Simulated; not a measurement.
# H8Cl2N4Mn, r2SCAN: a self-consistent calculation at fixed positions

Program: an electronic-structure code (development build), plane waves with its own PAW datasets. The cell is a known structure type with other elements put in, at an estimated volume. It was generated, and needn't be a real material.

## Input

Lengths are in Å, energies in eV and positions fractional. Keys for the starting density, mixing and convergence are left out.

```yaml
crystal:
  lattice:
    - [4.465529, 3.934036, 0.0]
    - [4.465529, -3.934036, 0.0]
    - [1.09853, 0.0, -3.95313]
  atoms:
    - { symbol: H, position: [0.325, 0.999, 0.464] }
    - { symbol: H, position: [0.001, 0.675, 0.536] }
    - { symbol: H, position: [0.675, 0.001, 0.536] }
    - { symbol: H, position: [0.999, 0.325, 0.464] }
    - { symbol: Cl, position: [0.2868, 0.2868, 0.0] }
    - { symbol: Cl, position: [0.7132, 0.7132, 0.0] }
    - { symbol: "N", position: [0.239, 0.855, 0.619] }
    - { symbol: "N", position: [0.145, 0.761, 0.381] }
    - { symbol: "N", position: [0.761, 0.145, 0.381] }
    - { symbol: "N", position: [0.855, 0.239, 0.619] }
    - { symbol: H, position: [0.384, 0.734, 0.67] }
    - { symbol: H, position: [0.266, 0.616, 0.33] }
    - { symbol: H, position: [0.616, 0.266, 0.33] }
    - { symbol: H, position: [0.734, 0.384, 0.67] }
    - { symbol: Mn, position: [0.0, 0.0, 0.0] }
kpoints:
  mp_grid: { grid: [3, 3, 5], shift: [0.5, 0.5, 0.5] }
magnetization:
  spin_polarized: false
scf:
  occupations: { method: gaussian, width: 0.1036 }
  lower_state_search: "off"
hamiltonian:
  pseudopotentials: { kind: paw }
  xc: r2scan
basis:
  ecutwfc: 500
```

## Result

- Free energy: -7741.6093 eV per cell, -516.1073 eV per atom (its zero depends on the PAW datasets)
- Energy extrapolated to zero smearing: -7741.5746 eV per cell
- Valence electrons: 57
- k-points at the start of the run: 16
- Spin: not polarised

Electrons near each atom are the smooth valence density's integral over a sphere (radii in Å: H 0.66, Cl 1.28, N 1.02, Mn 1.40). The spheres may overlap, only waves up to 11 Å⁻¹ are summed, and the values aren't ionic charges.

| Atom | Electrons |
|---|---|
| H 1 | 0.87 |
| H 2 | 0.87 |
| H 3 | 0.87 |
| H 4 | 0.87 |
| Cl 5 | 6.22 |
| Cl 6 | 6.22 |
| N 7 | 5.41 |
| N 8 | 5.41 |
| N 9 | 5.41 |
| N 10 | 5.41 |
| H 11 | 0.86 |
| H 12 | 0.86 |
| H 13 | 0.86 |
| H 14 | 0.86 |
| Mn 15 | 14.47 |

Long-wave Fourier components of the smooth valence density, as its integral over the cell times exp(-iG·r), in electrons:

| h k l | d, Å | Re | Im |
|---|---|---|---|
| 0 1 0 | 5.807 | 16.3 | 0.00 |
| 1 0 0 | 5.807 | 16.3 | 0.00 |
| 1 1 0 | 4.303 | 17.6 | 0.00 |
| 0 0 1 | 3.953 | 6.13 | 0.00 |
| 1 -1 0 | 3.934 | 6.64 | 0.00 |
| 0 1 1 | 3.583 | 5.98 | 0.00 |
| 1 0 1 | 3.583 | 5.98 | 0.00 |
| 1 1 1 | 3.400 | 1.72 | 0.00 |
| 0 1 -1 | 3.023 | 4.86 | 0.00 |
| 1 0 -1 | 3.023 | 4.86 | 0.00 |
| 0 2 0 | 2.903 | -4.47 | 0.00 |
| 2 0 0 | 2.903 | -4.47 | 0.00 |
| 1 -1 1 | 2.788 | 24.5 | 0.00 |
| 1 -1 -1 | 2.788 | 24.5 | 0.00 |

This state isn't known to be the ground state.
